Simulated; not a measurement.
# O12La4Co4, PBE +U: a self-consistent calculation at fixed positions

Program: an electronic-structure code (development build), plane waves with its own PAW datasets. The cell matches entry 1533633 of the Crystallography Open Database, at 1.006 times its volume per atom.

## Input

Lengths are in Å, energies in eV and positions fractional. Keys for the starting density, mixing and convergence are left out.

```yaml
crystal:
  lattice:
    - [-0.14092328, 0.0, 7.6447822]
    - [-5.37113451, 5.44176646, 0.0]
    - [2.75602889, 2.72088323, -3.8223911]
  atoms:
    - { symbol: O, position: [0.4716, 0.2216, 0.9432], spin: 0.0 }
    - { symbol: O, position: [0.9716, 0.7216, 0.9432], spin: 0.0 }
    - { symbol: O, position: [0.0284, 0.2784, 0.0568], spin: 0.0 }
    - { symbol: O, position: [0.5284, 0.7784, 0.0568], spin: 0.0 }
    - { symbol: La, position: [0.250095, 9.5e-05, 0.50019], spin: 0.0 }
    - { symbol: La, position: [0.750095, 0.500095, 0.50019], spin: 0.0 }
    - { symbol: La, position: [0.249905, 0.499905, 0.49981], spin: 0.0 }
    - { symbol: La, position: [0.749905, 0.999905, 0.49981], spin: 0.0 }
    - { symbol: O, position: [0.25795, 0.00455, 0.0573], spin: 0.0 }
    - { symbol: O, position: [0.75795, 0.50455, 0.0573], spin: 0.0 }
    - { symbol: O, position: [0.02525, 0.77865, 0.5091], spin: 0.0 }
    - { symbol: O, position: [0.52525, 0.27865, 0.5091], spin: 0.0 }
    - { symbol: O, position: [0.24205, 0.49545, 0.9427], spin: 0.0 }
    - { symbol: O, position: [0.74205, 0.99545, 0.9427], spin: 0.0 }
    - { symbol: O, position: [0.47475, 0.72135, 0.4909], spin: 0.0 }
    - { symbol: O, position: [0.97475, 0.22135, 0.4909], spin: 0.0 }
    - { symbol: Co, position: [0.25, 0.25, 0.0], spin: 3.0 }
    - { symbol: Co, position: [0.75, 0.75, 0.0], spin: 3.0 }
    - { symbol: Co, position: [0.25, 0.75, 0.0], spin: 3.0 }
    - { symbol: Co, position: [0.75, 0.25, 0.0], spin: 3.0 }
kpoints:
  mp_grid: { grid: [4, 3, 5], shift: [0.0, 0.5, 0.0] }
magnetization:
  spin_polarized: true
scf:
  occupations: { method: fermi_dirac }
hamiltonian:
  pseudopotentials: { kind: paw }
  xc: pbe
  hubbard:
    projectors: all-electron-ortho-atomic
    sites: [{ species: Co, l: d, u_eff: 2.2 }]
basis:
  ecutwfc: 420
```

## Result

- Free energy: -52323.9439 eV per cell, -2616.1972 eV per atom (its zero depends on the PAW datasets)
- Energy extrapolated to zero smearing: -52323.9362 eV per cell
- Valence electrons: 184
- k-points at the start of the run: 31
- Spin: collinear
- Total spin moment of the cell: about 0.0 μB

Electrons near each atom are the smooth valence density's integral over a sphere (radii in Å: O 0.95, La 1.40, Co 1.39). The spheres may overlap, only waves up to 11 Å⁻¹ are summed, and the values aren't ionic charges. The spin moments are the program's own, from other spheres that don't overlap.

| Atom | Electrons | Spin moment, μB |
|---|---|---|
| O 1 | 5.70 | 0.00 |
| O 2 | 5.70 | 0.00 |
| O 3 | 5.70 | 0.00 |
| O 4 | 5.70 | 0.00 |
| La 5 | 8.21 | 0.00 |
| La 6 | 8.21 | 0.00 |
| La 7 | 8.21 | 0.00 |
| La 8 | 8.21 | 0.00 |
| O 9 | 5.70 | 0.02 |
| O 10 | 5.70 | 0.02 |
| O 11 | 5.70 | 0.00 |
| O 12 | 5.70 | 0.00 |
| O 13 | 5.70 | 0.02 |
| O 14 | 5.70 | 0.02 |
| O 15 | 5.70 | 0.00 |
| O 16 | 5.70 | 0.00 |
| Co 17 | 17.71 | -0.02 |
| Co 18 | 17.71 | -0.02 |
| Co 19 | 17.71 | -0.02 |
| Co 20 | 17.71 | -0.02 |

Long-wave Fourier components of the smooth valence density, as the integral over the cell of the density times exp(-iG·r), in electrons:

| h k l | d, Å | Re | Im |
|---|---|---|---|
| 1 1 0 | 4.433 | -2.09 | 0.00 |
| 1 -1 -1 | 4.433 | -2.09 | 0.00 |
| 2 0 -1 | 3.822 | -51.3 | 0.00 |
| 0 2 0 | 3.822 | -50.0 | 0.00 |
| 0 0 1 | 3.822 | 50.0 | 0.00 |
| 0 2 1 | 2.721 | -42.6 | 0.00 |
| 2 2 -1 | 2.721 | 42.1 | 0.00 |
| 2 0 -2 | 2.721 | -42.1 | 0.00 |
| 2 -2 -1 | 2.685 | 45.1 | 0.00 |
| 2 0 0 | 2.685 | -45.1 | 0.00 |
| 0 2 -1 | 2.685 | -44.8 | 0.00 |
| 1 3 0 | 2.319 | -1.88 | 0.00 |
| 1 -1 -2 | 2.319 | 1.87 | 0.00 |
| 1 -3 -1 | 2.308 | 21.3 | 0.00 |

This state isn't known to be the ground state.
